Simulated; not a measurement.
# Cd2Sn2Ba3, LDA: a self-consistent calculation at fixed positions

Program: an electronic-structure code (development build), plane waves with its own PAW datasets. The cell is a known structure type with other elements put in, at an estimated volume. It was generated, and needn't be a real material.

## Input

Lengths are in Å, energies in eV and positions fractional. Keys for the starting density, mixing and convergence are left out.

```yaml
crystal:
  lattice:
    - [0.0, 0.0, 5.353069]
    - [4.702103, 0.0, 0.0]
    - [2.351052, 10.559773, -2.676535]
  atoms:
    - { symbol: Cd, position: [0.4378, 0.0622, 0.8756] }
    - { symbol: Cd, position: [0.5622, 0.9378, 0.1244] }
    - { symbol: Sn, position: [0.3629, 0.6371, 0.7258] }
    - { symbol: Sn, position: [0.6371, 0.3629, 0.2742] }
    - { symbol: Ba, position: [0.0, 0.5, 0.0] }
    - { symbol: Ba, position: [0.1829, 0.8171, 0.3658] }
    - { symbol: Ba, position: [0.8171, 0.1829, 0.6342] }
kpoints:
  mp_grid: { grid: [4, 4, 2], shift: [0.5, 0.5, 0.0] }
magnetization:
  spin_polarized: false
scf:
  occupations: { method: fermi_dirac }
  lower_state_search: "off"
hamiltonian:
  pseudopotentials: { kind: paw }
  xc: lda
basis:
  ecutwfc: 420
```

## Result

- Free energy: -45337.3024 eV per cell, -6476.7575 eV per atom (its zero depends on the PAW datasets)
- Energy extrapolated to zero smearing: -45337.2284 eV per cell
- Valence electrons: 98
- k-points at the start of the run: 16
- Spin: not polarised

Electrons near each atom are the smooth valence density's integral over a sphere (radii in Å: Cd 1.40, Sn 1.40, Ba 1.40). The spheres may overlap, only waves up to 11 Å⁻¹ are summed, and the values aren't ionic charges.

| Atom | Electrons |
|---|---|
| Cd 1 | 18.86 |
| Cd 2 | 18.86 |
| Sn 3 | 12.30 |
| Sn 4 | 12.30 |
| Ba 5 | 7.32 |
| Ba 6 | 7.33 |
| Ba 7 | 7.33 |

Long-wave Fourier components of the smooth valence density, as its integral over the cell times exp(-iG·r), in electrons:

| h k l | d, Å | Re | Im |
|---|---|---|---|
| 0 0 1 | 10.560 | 20.4 | 0.00 |
| 0 0 2 | 5.280 | -16.8 | 0.00 |
| 1 0 0 | 5.189 | -35.0 | 0.00 |
| 1 0 -1 | 5.189 | -35.0 | 0.00 |
| 0 1 0 | 4.590 | 15.4 | 0.00 |
| 0 1 1 | 4.590 | 15.4 | 0.00 |
| 1 0 1 | 4.261 | 0.23 | 0.00 |
| 1 0 -2 | 4.261 | 0.23 | 0.00 |
| 0 1 2 | 3.910 | 14.5 | 0.00 |
| 0 1 -1 | 3.910 | 14.5 | 0.00 |
| 1 -1 -1 | 3.533 | -6.67 | 0.00 |
| 1 1 0 | 3.533 | -6.67 | 0.00 |
| 0 0 3 | 3.520 | -0.61 | 0.00 |
| 1 -1 0 | 3.350 | -32.8 | 0.00 |

This state isn't known to be the ground state.
